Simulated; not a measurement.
# Ti2O4, PBE: a self-consistent calculation at fixed positions

Program: an electronic-structure code (development build), plane waves with its own PAW datasets. The cell is strained, with displaced atoms. It was generated, and needn't be a real material.

## Input

Lengths are in Å, energies in eV and positions fractional. Keys for the starting density, mixing and convergence are left out.

```yaml
crystal:
  lattice:
    - [-2.0559921, 1.80830782, 4.59214488]
    - [1.9310227, -2.05763292, 4.64157333]
    - [1.93949175, 1.94113257, -4.69124571]
  atoms:
    - { symbol: Ti, position: [0.99373368, 0.00594073, 0.98859274] }
    - { symbol: Ti, position: [0.75881747, 0.25468378, 0.53640158] }
    - { symbol: O, position: [0.14414544, 0.14805727, 0.94801186] }
    - { symbol: O, position: [0.89636711, 0.39151354, 0.46045214] }
    - { symbol: O, position: [0.54786251, 0.07492376, 0.48492804] }
    - { symbol: O, position: [0.83384943, 0.81471615, 0.98113593] }
kpoints:
  mp_grid: { grid: [5, 5, 7], shift: [0.0, 0.0, 0.5] }
magnetization:
  spin_polarized: false
scf:
  occupations: { method: fermi_dirac }
  lower_state_search: "off"
hamiltonian:
  pseudopotentials: { kind: paw }
  xc: pbe
basis:
  ecutwfc: 420
```

## Result

- Free energy: -7267.6120 eV per cell, -1211.2687 eV per atom (its zero depends on the PAW datasets)
- Energy extrapolated to zero smearing: -7267.6109 eV per cell
- Valence electrons: 48
- k-points at the start of the run: 88
- Spin: not polarised

Electrons near each atom are the smooth valence density's integral over a sphere (radii in Å: Ti 1.40, O 0.95). The spheres may overlap, only waves up to 11 Å⁻¹ are summed, and the values aren't ionic charges.

| Atom | Electrons |
|---|---|
| Ti 1 | 14.13 |
| Ti 2 | 13.87 |
| O 3 | 6.13 |
| O 4 | 5.92 |
| O 5 | 6.10 |
| O 6 | 5.98 |

Long-wave Fourier components of the smooth valence density, as its integral over the cell times exp(-iG·r), in electrons:

| h k l | d, Å | Re | Im |
|---|---|---|---|
| 1 1 -1 | 4.611 | 0.42 | -1.01 |
| 1 0 -1 | 3.601 | 14.2 | -12.9 |
| 0 1 -1 | 3.534 | 10.7 | 11.3 |
| 0 1 0 | 3.527 | 13.3 | -13.1 |
| 1 0 0 | 3.402 | 13.0 | 12.9 |
| 1 -1 0 | 2.775 | 0.02 | -0.36 |
| 0 0 1 | 2.607 | 0.06 | 2.37 |
| 1 2 -2 | 2.441 | 0.01 | 2.08 |
| 2 1 -2 | 2.440 | -2.68 | -1.04 |
| 0 2 -1 | 2.399 | 3.65 | -0.06 |
| 1 2 -1 | 2.372 | -0.80 | -2.84 |
| 2 0 -1 | 2.357 | 3.49 | 0.17 |
| 1 1 -2 | 2.328 | 2.20 | 2.79 |
| 2 1 -1 | 2.313 | -3.17 | 0.89 |

This state isn't known to be the ground state.
